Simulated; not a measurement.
# Fe2O2Br2, a composed functional: a self-consistent calculation at fixed positions

Program: an electronic-structure code (development build), plane waves with its own PAW datasets. The cell is a known structure type with other elements put in, at an estimated volume. It was generated, and needn't be a real material.

## Input

Lengths are in Å, energies in eV and positions fractional. Keys for the starting density, mixing and convergence are left out.

```yaml
crystal:
  lattice:
    - [3.867615, 0.0, 0.0]
    - [0.0, 3.235861, 0.0]
    - [0.0, 0.0, 8.369987]
  atoms:
    - { symbol: Fe, position: [0.25, 0.25, 0.102], spin: 4.0 }
    - { symbol: Fe, position: [0.75, 0.75, 0.898], spin: 4.0 }
    - { symbol: O, position: [0.25, 0.75, 0.965] }
    - { symbol: O, position: [0.75, 0.25, 0.035] }
    - { symbol: Br, position: [0.25, 0.75, 0.32] }
    - { symbol: Br, position: [0.75, 0.25, 0.68] }
kpoints:
  mp_grid: { grid: [3, 3, 1], shift: [0, 0, 0] }
magnetization:
  spin_polarized: true
scf:
  occupations: { method: fermi_dirac, width: 0.0231 }
hamiltonian:
  pseudopotentials: { kind: paw }
  xc: { preset: r2scan0, exx: 0.145 }
basis:
  ecutwfc: 500
```

## Result

The hybrid ran on the mesh above. Its free energy and density were then corrected to a 5×6×2 mesh, by adding the change that an r2SCAN run showed between the two meshes.

- Free energy: -15693.6458 eV per cell, -2615.6076 eV per atom (its zero depends on the PAW datasets)
- Valence electrons: 58
- k-points at the start of the run: 4
- Spin: collinear
- Total spin moment of the cell: about 10.0 μB

Electrons near each atom are the smooth valence density's integral over a sphere (radii in Å: Fe 1.40, O 0.95, Br 1.40). The spheres may overlap, only waves up to 11 Å⁻¹ are summed, and the values aren't ionic charges. The spin moments are the program's own, from other spheres that don't overlap.

| Atom | Electrons | Spin moment, μB |
|---|---|---|
| Fe 1 | 15.72 | 3.95 |
| Fe 2 | 15.72 | 3.95 |
| O 3 | 5.83 | 0.43 |
| O 4 | 5.83 | 0.43 |
| Br 5 | 6.21 | 0.21 |
| Br 6 | 6.21 | 0.21 |

Long-wave Fourier components of the smooth valence density, as its integral over the cell times exp(-iG·r), in electrons:

| h k l | d, Å | Re | Im |
|---|---|---|---|
| 0 0 1 | 8.370 | 30.1 | 0.00 |
| 0 0 2 | 4.185 | 11.0 | 0.00 |
| 1 0 1 | 3.511 | -18.9 | 0.00 |
| 1 0 -1 | 3.511 | 18.9 | 0.00 |
| 0 1 1 | 3.018 | -10.0 | 0.00 |
| 0 1 -1 | 3.018 | 10.0 | 0.00 |
| 1 0 2 | 2.840 | -13.2 | 0.00 |
| 1 0 -2 | 2.840 | 13.2 | 0.00 |
| 0 0 3 | 2.790 | 4.21 | 0.00 |
| 0 1 2 | 2.560 | -25.9 | 0.00 |
| 0 1 -2 | 2.560 | 25.9 | 0.00 |
| 1 1 0 | 2.482 | -8.30 | 0.00 |
| 1 -1 0 | 2.482 | 8.30 | 0.00 |
| 1 1 1 | 2.379 | -9.43 | 0.00 |

This state isn't known to be the ground state. A hybrid can settle in a wrong state on a partly filled d or f shell, so these values are doubtful.
